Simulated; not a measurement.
# Si8Nb2, a composed functional: a self-consistent calculation at fixed positions

Program: an electronic-structure code (development build), plane waves with its own PAW datasets. The cell is a known structure type with other elements put in, at an estimated volume. It was generated, and needn't be a real material.

## Input

Lengths are in Å, energies in eV and positions fractional. Keys for the starting density, mixing and convergence are left out.

```yaml
crystal:
  lattice:
    - [0.0, 4.292308, 0.0]
    - [5.02046, -2.146154, 0.0]
    - [-1.56881, 2.146154, -7.552981]
  atoms:
    - { symbol: Si, position: [0.1536, 0.9606, 0.6534] }
    - { symbol: Si, position: [0.8464, 0.0394, 0.3466] }
    - { symbol: Si, position: [0.4227, 0.2696, 0.4242] }
    - { symbol: Si, position: [0.5773, 0.7304, 0.5758] }
    - { symbol: Si, position: [0.4382, 0.773, 0.8966] }
    - { symbol: Si, position: [0.5618, 0.227, 0.1034] }
    - { symbol: Nb, position: [0.1651, 0.6234, 0.2932] }
    - { symbol: Nb, position: [0.8349, 0.3766, 0.7068] }
    - { symbol: Si, position: [0.1546, 0.2579, 0.9487] }
    - { symbol: Si, position: [0.8454, 0.7421, 0.0513] }
kpoints:
  mp_grid: { grid: [5, 4, 3], shift: [0.5, 0.0, 0.0] }
magnetization:
  spin_polarized: false
scf:
  occupations: { method: fermi_dirac }
  lower_state_search: "off"
hamiltonian:
  pseudopotentials: { kind: paw }
  xc: { exchange: r2scan, correlation: pbe }
basis:
  ecutwfc: 500
```

## Result

- Free energy: -14233.5719 eV per cell, -1423.3572 eV per atom (its zero depends on the PAW datasets)
- Energy extrapolated to zero smearing: -14233.4668 eV per cell
- Valence electrons: 58
- k-points at the start of the run: 31
- Spin: not polarised

Electrons near each atom are the smooth valence density's integral over a sphere (radii in Å: Si 1.40, Nb 1.40). The spheres may overlap, only waves up to 11 Å⁻¹ are summed, and the values aren't ionic charges.

| Atom | Electrons |
|---|---|
| Si 1 | 3.49 |
| Si 2 | 3.49 |
| Si 3 | 3.62 |
| Si 4 | 3.62 |
| Si 5 | 3.44 |
| Si 6 | 3.44 |
| Nb 7 | 11.08 |
| Nb 8 | 11.08 |
| Si 9 | 3.44 |
| Si 10 | 3.44 |

Long-wave Fourier components of the smooth valence density, as its integral over the cell times exp(-iG·r), in electrons:

| h k l | d, Å | Re | Im |
|---|---|---|---|
| 0 0 1 | 7.553 | -4.29 | 0.00 |
| 0 1 0 | 4.915 | -9.44 | 0.00 |
| 0 1 -1 | 4.566 | -6.68 | 0.00 |
| 1 0 0 | 3.885 | 6.21 | 0.00 |
| 1 -1 1 | 3.885 | 6.21 | 0.00 |
| 0 1 1 | 3.783 | 9.78 | 0.00 |
| 0 0 2 | 3.776 | -9.64 | 0.00 |
| 1 0 1 | 3.733 | -11.8 | 0.00 |
| 1 -1 0 | 3.733 | -11.8 | 0.00 |
| 0 1 -2 | 3.341 | 11.5 | 0.00 |
| 1 0 -1 | 3.230 | 8.30 | 0.00 |
| 1 -1 2 | 3.230 | 8.29 | 0.00 |
| 1 0 2 | 2.984 | 0.04 | 0.00 |
| 1 -1 -1 | 2.984 | 0.04 | 0.00 |

This state isn't known to be the ground state.
